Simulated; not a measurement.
# Pt4Gd4, PBE: a self-consistent calculation at fixed positions

Program: an electronic-structure code (development build), plane waves with its own PAW datasets. The cell matches entry 2310168 of the Crystallography Open Database, at 1.049 times its volume per atom.

## Input

Lengths are in Å, energies in eV and positions fractional. Keys for the starting density, mixing and convergence are left out.

```yaml
crystal:
  lattice:
    - [7.2798379, 0.0, 0.0]
    - [0.0, 4.53008338, 0.0]
    - [0.0, 0.0, 5.66412848]
  atoms:
    - { symbol: Pt, position: [0.04, 0.25, 0.653], spin: 0.0 }
    - { symbol: Pt, position: [0.46, 0.75, 0.153], spin: 0.0 }
    - { symbol: Pt, position: [0.54, 0.25, 0.847], spin: 0.0 }
    - { symbol: Pt, position: [0.96, 0.75, 0.347], spin: 0.0 }
    - { symbol: Gd, position: [0.185, 0.25, 0.144], spin: 7.0 }
    - { symbol: Gd, position: [0.315, 0.75, 0.644], spin: 7.0 }
    - { symbol: Gd, position: [0.685, 0.25, 0.356], spin: 7.0 }
    - { symbol: Gd, position: [0.815, 0.75, 0.856], spin: 7.0 }
kpoints:
  mp_grid: { grid: [3, 4, 3], shift: [0.0, 0.5, 0.0] }
magnetization:
  spin_polarized: true
scf:
  occupations: { method: gaussian, width: 0.064 }
hamiltonian:
  pseudopotentials: { kind: paw }
  xc: pbe
basis:
  ecutwfc: 420
```

## Result

- Free energy: -87430.6661 eV per cell, -10928.8333 eV per atom (its zero depends on the PAW datasets)
- Energy extrapolated to zero smearing: -87430.6617 eV per cell
- Valence electrons: 144
- k-points at the start of the run: 8
- Spin: collinear
- Total spin moment of the cell: about 28.8 μB

Electrons near each atom are the smooth valence density's integral over a sphere (radii in Å: Pt 1.40, Gd 1.40). The spheres may overlap, only waves up to 11 Å⁻¹ are summed, and the values aren't ionic charges. The spin moments are the program's own, from other spheres that don't overlap.

| Atom | Electrons | Spin moment, μB |
|---|---|---|
| Pt 1 | 17.01 | 0.00 |
| Pt 2 | 17.01 | 0.00 |
| Pt 3 | 17.01 | 0.00 |
| Pt 4 | 17.01 | 0.00 |
| Gd 5 | 15.72 | 6.99 |
| Gd 6 | 15.72 | 6.99 |
| Gd 7 | 15.72 | 6.99 |
| Gd 8 | 15.72 | 6.99 |

Long-wave Fourier components of the smooth valence density, as its integral over the cell times exp(-iG·r), in electrons:

| h k l | d, Å | Re | Im |
|---|---|---|---|
| 1 0 1 | 4.470 | -18.2 | 0.00 |
| 1 0 -1 | 4.470 | -18.2 | 0.00 |
| 2 0 0 | 3.640 | 11.6 | 0.00 |
| 0 1 1 | 3.538 | 3.83 | 0.00 |
| 0 1 -1 | 3.538 | -3.83 | 0.00 |
| 1 1 1 | 3.182 | -18.2 | 0.00 |
| 1 1 -1 | 3.182 | -18.2 | 0.00 |
| 1 -1 1 | 3.182 | 18.2 | 0.00 |
| 1 -1 -1 | 3.182 | 18.2 | 0.00 |
| 2 0 1 | 3.062 | -6.66 | 0.00 |
| 2 0 -1 | 3.062 | 6.66 | 0.00 |
| 2 1 0 | 2.837 | -48.7 | 0.00 |
| 2 -1 0 | 2.837 | 48.7 | 0.00 |
| 0 0 2 | 2.832 | -23.8 | 0.00 |

This state isn't known to be the ground state.
